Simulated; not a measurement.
# Pd3B2, PBE with spin-orbit coupling: a self-consistent calculation at fixed positions

Program: an electronic-structure code (development build), plane waves with its own PAW datasets. The cell is a crystal's, with a point defect. It was generated, and needn't be a real material.

## Input

Lengths are in Å, energies in eV and positions fractional. Keys for the starting density, mixing and convergence are left out.

```yaml
crystal:
  lattice:
    - [4.796859, -0.009932, -0.034118]
    - [-0.010854, 5.070356, -0.110469]
    - [-0.022613, -0.066999, 3.025501]
  atoms:
    - { symbol: Pd, position: [0.318013, 0.344582, 0.035315] }
    - { symbol: Pd, position: [0.739322, 0.13436, 0.400722] }
    - { symbol: Pd, position: [0.169628, 0.835938, 0.504328] }
    - { symbol: B, position: [0.988166, 0.978107, 0.010073] }
    - { symbol: B, position: [0.45934, 0.489807, 0.506285] }
kpoints:
  mp_grid: { grid: [4, 4, 6], shift: [0.0, 0.5, 0.0] }
magnetization:
  noncollinear: true
  spin_orbit: true
scf:
  occupations: { method: fermi_dirac }
hamiltonian:
  pseudopotentials: { kind: paw_fr }
  xc: pbe
basis:
  ecutwfc: 420
```

## Result

- Free energy: -21233.7261 eV per cell, -4246.7452 eV per atom (its zero depends on the PAW datasets)
- Energy extrapolated to zero smearing: -21233.6945 eV per cell
- Valence electrons: 60
- k-points at the start of the run: 48
- Spin: spinor wavefunctions, with every site's spin moment under 0.01 μB

Electrons near each atom are the smooth valence density's integral over a sphere (radii in Å: Pd 1.40, B 1.15). The spheres may overlap, only waves up to 11 Å⁻¹ are summed, and the values aren't ionic charges.

| Atom | Electrons |
|---|---|
| Pd 1 | 17.91 |
| Pd 2 | 17.63 |
| Pd 3 | 17.78 |
| B 4 | 3.66 |
| B 5 | 3.65 |

Long-wave Fourier components of the smooth valence density, as its integral over the cell times exp(-iG·r), in electrons:

| h k l | d, Å | Re | Im |
|---|---|---|---|
| 0 1 0 | 5.067 | 9.43 | -10.7 |
| 1 0 0 | 4.796 | 0.12 | -12.1 |
| 1 -1 0 | 3.491 | -0.72 | -0.92 |
| 1 1 0 | 3.475 | 18.3 | 20.6 |
| 0 0 1 | 3.023 | -9.69 | -9.19 |
| 0 1 -1 | 2.648 | -7.84 | -8.03 |
| 1 0 -1 | 2.575 | -10.7 | -9.28 |
| 0 1 1 | 2.547 | -20.6 | -12.9 |
| 1 0 1 | 2.541 | -2.45 | -6.46 |
| 0 2 0 | 2.533 | -7.48 | 8.58 |
| 2 0 0 | 2.398 | -18.7 | -1.38 |
| 1 1 -1 | 2.328 | -24.2 | 4.96 |
| 1 -1 1 | 2.308 | 22.6 | 6.49 |
| 1 -1 -1 | 2.264 | 14.7 | 2.47 |

This state isn't known to be the ground state.
